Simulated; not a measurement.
# I6Cs2Sn, BLYP: a self-consistent calculation at fixed positions

Program: an electronic-structure code (development build), plane waves with its own PAW datasets. The cell is strained, with displaced atoms. It was generated, and needn't be a real material.

## Input

Lengths are in Å, energies in eV and positions fractional. Keys for the starting density, mixing and convergence are left out.

```yaml
crystal:
  lattice:
    - [-0.006523, 5.790234, 5.771425]
    - [5.75564, -0.00508, 5.769982]
    - [5.755606, 5.788756, -0.005046]
  atoms:
    - { symbol: I, position: [0.73286, 0.268458, 0.225116] }
    - { symbol: I, position: [0.252078, 0.738649, 0.232295] }
    - { symbol: I, position: [0.248847, 0.749858, 0.746892] }
    - { symbol: I, position: [0.740117, 0.225398, 0.747458] }
    - { symbol: I, position: [0.214188, 0.255436, 0.754191] }
    - { symbol: I, position: [0.74924, 0.780496, 0.236425] }
    - { symbol: Cs, position: [0.265589, 0.226905, 0.239899] }
    - { symbol: Cs, position: [0.777052, 0.767612, 0.70013] }
    - { symbol: Sn, position: [0.992371, 0.010005, 0.013749] }
kpoints:
  mp_grid: { grid: [3, 3, 3], shift: [0.5, 0.0, 0.0] }
magnetization:
  spin_polarized: false
scf:
  occupations: { method: methfessel_paxton, width: 0.0182 }
  lower_state_search: "off"
hamiltonian:
  pseudopotentials: { kind: paw }
  xc: blyp
basis:
  ecutwfc: 420
```

## Result

- Free energy: -62610.8741 eV per cell, -6956.7638 eV per atom (its zero depends on the PAW datasets)
- Energy extrapolated to zero smearing: -62610.8741 eV per cell
- Valence electrons: 134
- k-points at the start of the run: 14
- Spin: not polarised

Electrons near each atom are the smooth valence density's integral over a sphere (radii in Å: I 1.40, Cs 1.40, Sn 1.40). The spheres may overlap, only waves up to 11 Å⁻¹ are summed, and the values aren't ionic charges.

| Atom | Electrons |
|---|---|
| I 1 | 15.15 |
| I 2 | 15.14 |
| I 3 | 15.12 |
| I 4 | 15.12 |
| I 5 | 15.15 |
| I 6 | 15.15 |
| Cs 7 | 6.68 |
| Cs 8 | 6.67 |
| Sn 9 | 12.22 |

Long-wave Fourier components of the smooth valence density, as its integral over the cell times exp(-iG·r), in electrons:

| h k l | d, Å | Re | Im |
|---|---|---|---|
| 1 0 0 | 6.672 | 13.3 | 0.81 |
| 0 1 0 | 6.669 | 15.7 | -0.72 |
| 0 0 1 | 6.669 | 15.6 | -0.89 |
| 1 1 1 | 6.662 | 16.4 | -0.97 |
| 1 0 1 | 5.792 | 27.1 | 4.63 |
| 1 1 0 | 5.773 | 28.4 | 5.22 |
| 0 1 1 | 5.759 | 27.4 | -2.55 |
| 0 1 -1 | 4.090 | -6.10 | -2.65 |
| 2 1 1 | 4.088 | -4.57 | -6.74 |
| 1 -1 0 | 4.086 | -6.39 | 4.67 |
| 1 1 2 | 4.082 | -5.04 | -8.91 |
| 1 0 -1 | 4.080 | -6.16 | -3.97 |
| 1 2 1 | 4.075 | -6.72 | 8.16 |
| 1 -1 1 | 3.491 | 2.84 | -0.41 |

This state isn't known to be the ground state.
